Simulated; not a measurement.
# Pd2S8Cr2, LDA: a self-consistent calculation at fixed positions

Program: an electronic-structure code (development build), plane waves with its own PAW datasets. The cell is a known structure type with other elements put in, at an estimated volume. It was generated, and needn't be a real material.

## Input

Lengths are in Å, energies in eV and positions fractional. Keys for the starting density, mixing and convergence are left out.

```yaml
crystal:
  lattice:
    - [-4.062993, 4.062993, 3.583325]
    - [4.062993, -4.062993, 3.583325]
    - [4.062993, 4.062993, -3.583325]
  atoms:
    - { symbol: Pd, position: [0.0, 0.0, 0.0] }
    - { symbol: Pd, position: [0.75, 0.25, 0.5] }
    - { symbol: S, position: [0.511, 0.331, 0.18] }
    - { symbol: S, position: [0.081, 0.401, 0.32] }
    - { symbol: S, position: [0.151, 0.331, 0.82] }
    - { symbol: S, position: [0.081, 0.761, 0.68] }
    - { symbol: S, position: [0.239, 0.919, 0.32] }
    - { symbol: S, position: [0.669, 0.489, 0.82] }
    - { symbol: S, position: [0.599, 0.919, 0.68] }
    - { symbol: S, position: [0.669, 0.849, 0.18] }
    - { symbol: Cr, position: [0.5, 0.5, 0.0] }
    - { symbol: Cr, position: [0.25, 0.75, 0.5] }
kpoints:
  mp_grid: { grid: [4, 4, 3], shift: [0.5, 0.5, 0.5] }
magnetization:
  spin_polarized: false
scf:
  occupations: { method: methfessel_paxton, width: 0.197 }
  lower_state_search: "off"
hamiltonian:
  pseudopotentials: { kind: paw }
  xc: lda
basis:
  ecutwfc: 420
```

## Result

- Free energy: -27287.4999 eV per cell, -2273.9583 eV per atom (its zero depends on the PAW datasets)
- Energy extrapolated to zero smearing: -27287.4990 eV per cell
- Valence electrons: 112
- k-points at the start of the run: 16
- Spin: not polarised

Electrons near each atom are the smooth valence density's integral over a sphere (radii in Å: Pd 1.40, S 1.32, Cr 1.40). The spheres may overlap, only waves up to 11 Å⁻¹ are summed, and the values aren't ionic charges.

| Atom | Electrons |
|---|---|
| Pd 1 | 17.02 |
| Pd 2 | 17.02 |
| S 3 | 5.55 |
| S 4 | 5.55 |
| S 5 | 5.55 |
| S 6 | 5.55 |
| S 7 | 5.55 |
| S 8 | 5.55 |
| S 9 | 5.55 |
| S 10 | 5.55 |
| Cr 11 | 15.74 |
| Cr 12 | 15.74 |

Long-wave Fourier components of the smooth valence density, as its integral over the cell times exp(-iG·r), in electrons:

| h k l | d, Å | Re | Im |
|---|---|---|---|
| 0 1 0 | 5.375 | 1.50 | -1.50 |
| 0 1 -1 | 5.375 | 1.50 | 1.50 |
| 1 0 0 | 5.375 | 1.50 | 1.50 |
| 1 0 -1 | 5.375 | 1.50 | -1.50 |
| 1 -1 1 | 4.063 | 55.4 | 0.00 |
| 1 -1 -1 | 4.063 | 55.4 | 0.00 |
| 0 1 1 | 3.241 | -2.42 | -2.42 |
| 0 1 -2 | 3.241 | -2.42 | 2.42 |
| 1 0 1 | 3.241 | -2.42 | 2.42 |
| 1 0 -2 | 3.241 | -2.42 | -2.42 |
| 1 -2 0 | 3.241 | -2.42 | 2.42 |
| 1 -2 1 | 3.241 | -2.42 | -2.42 |
| 2 -1 0 | 3.241 | -2.42 | 2.42 |
| 2 -1 -1 | 3.241 | -2.42 | -2.42 |

This state isn't known to be the ground state.
